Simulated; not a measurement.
# TiAgK2F6, PBE: a self-consistent calculation at fixed positions

Program: an electronic-structure code (development build), plane waves with its own PAW datasets. The cell is a known structure type with other elements put in, at an estimated volume. It was generated, and needn't be a real material.

## Input

Lengths are in Å, energies in eV and positions fractional. Keys for the starting density, mixing and convergence are left out.

```yaml
crystal:
  lattice:
    - [0.0, 4.33593457, 4.33593457]
    - [4.33593457, 0.0, 4.33593457]
    - [4.33593457, 4.33593457, 0.0]
  atoms:
    - { symbol: Ti, position: [0.0, 0.0, 0.0], spin: 1.0 }
    - { symbol: Ag, position: [0.5, 0.5, 0.5] }
    - { symbol: K, position: [0.25, 0.25, 0.25] }
    - { symbol: K, position: [0.75, 0.75, 0.75] }
    - { symbol: F, position: [0.768684866, 0.231315134, 0.231315134] }
    - { symbol: F, position: [0.231315134, 0.768684866, 0.768684866] }
    - { symbol: F, position: [0.231315134, 0.768684866, 0.231315134] }
    - { symbol: F, position: [0.768684866, 0.231315134, 0.768684866] }
    - { symbol: F, position: [0.231315134, 0.231315134, 0.768684866] }
    - { symbol: F, position: [0.768684866, 0.768684866, 0.231315134] }
kpoints:
  mp_grid: { grid: [4, 4, 4], shift: [0.0, 0.0, 0.0] }
magnetization:
  spin_polarized: true
scf:
  occupations: { method: fermi_dirac }
hamiltonian:
  pseudopotentials: { kind: paw }
  xc: pbe
basis:
  ecutwfc: 420
```

## Result

- Free energy: -18025.8482 eV per cell, -1802.5848 eV per atom (its zero depends on the PAW datasets)
- Energy extrapolated to zero smearing: -18025.7529 eV per cell
- Valence electrons: 91
- k-points at the start of the run: 8
- Spin: collinear
- Total spin moment of the cell: about 1.0 μB

Electrons near each atom are the smooth valence density's integral over a sphere (radii in Å: Ti 1.40, Ag 1.40, K 1.40, F 0.96). The spheres may overlap, only waves up to 11 Å⁻¹ are summed, and the values aren't ionic charges. The spin moments are the program's own, from other spheres that don't overlap.

| Atom | Electrons | Spin moment, μB |
|---|---|---|
| Ti 1 | 11.42 | 0.72 |
| Ag 2 | 17.94 | 0.00 |
| K 3 | 7.79 | 0.00 |
| K 4 | 7.79 | 0.00 |
| F 5 | 6.71 | 0.00 |
| F 6 | 6.71 | 0.00 |
| F 7 | 6.71 | 0.00 |
| F 8 | 6.71 | 0.00 |
| F 9 | 6.71 | 0.00 |
| F 10 | 6.71 | 0.00 |

Long-wave Fourier components of the smooth valence density, as its integral over the cell times exp(-iG·r), in electrons:

| h k l | d, Å | Re | Im |
|---|---|---|---|
| 0 0 1 | 5.007 | -2.06 | 0.00 |
| 0 1 0 | 5.007 | -2.06 | 0.00 |
| 1 0 0 | 5.007 | -2.06 | 0.00 |
| 1 1 1 | 5.007 | -2.06 | 0.00 |
| 0 1 1 | 4.336 | 24.4 | 0.00 |
| 1 0 1 | 4.336 | 24.4 | 0.00 |
| 1 1 0 | 4.336 | 24.4 | 0.00 |
| 0 1 -1 | 3.066 | 20.0 | 0.00 |
| 1 0 -1 | 3.066 | 20.0 | 0.00 |
| 1 1 2 | 3.066 | 20.0 | 0.00 |
| 1 2 1 | 3.066 | 20.0 | 0.00 |
| 1 -1 0 | 3.066 | 20.0 | 0.00 |
| 2 1 1 | 3.066 | 20.0 | 0.00 |
| 0 1 2 | 2.615 | -6.10 | 0.00 |

This state isn't known to be the ground state.
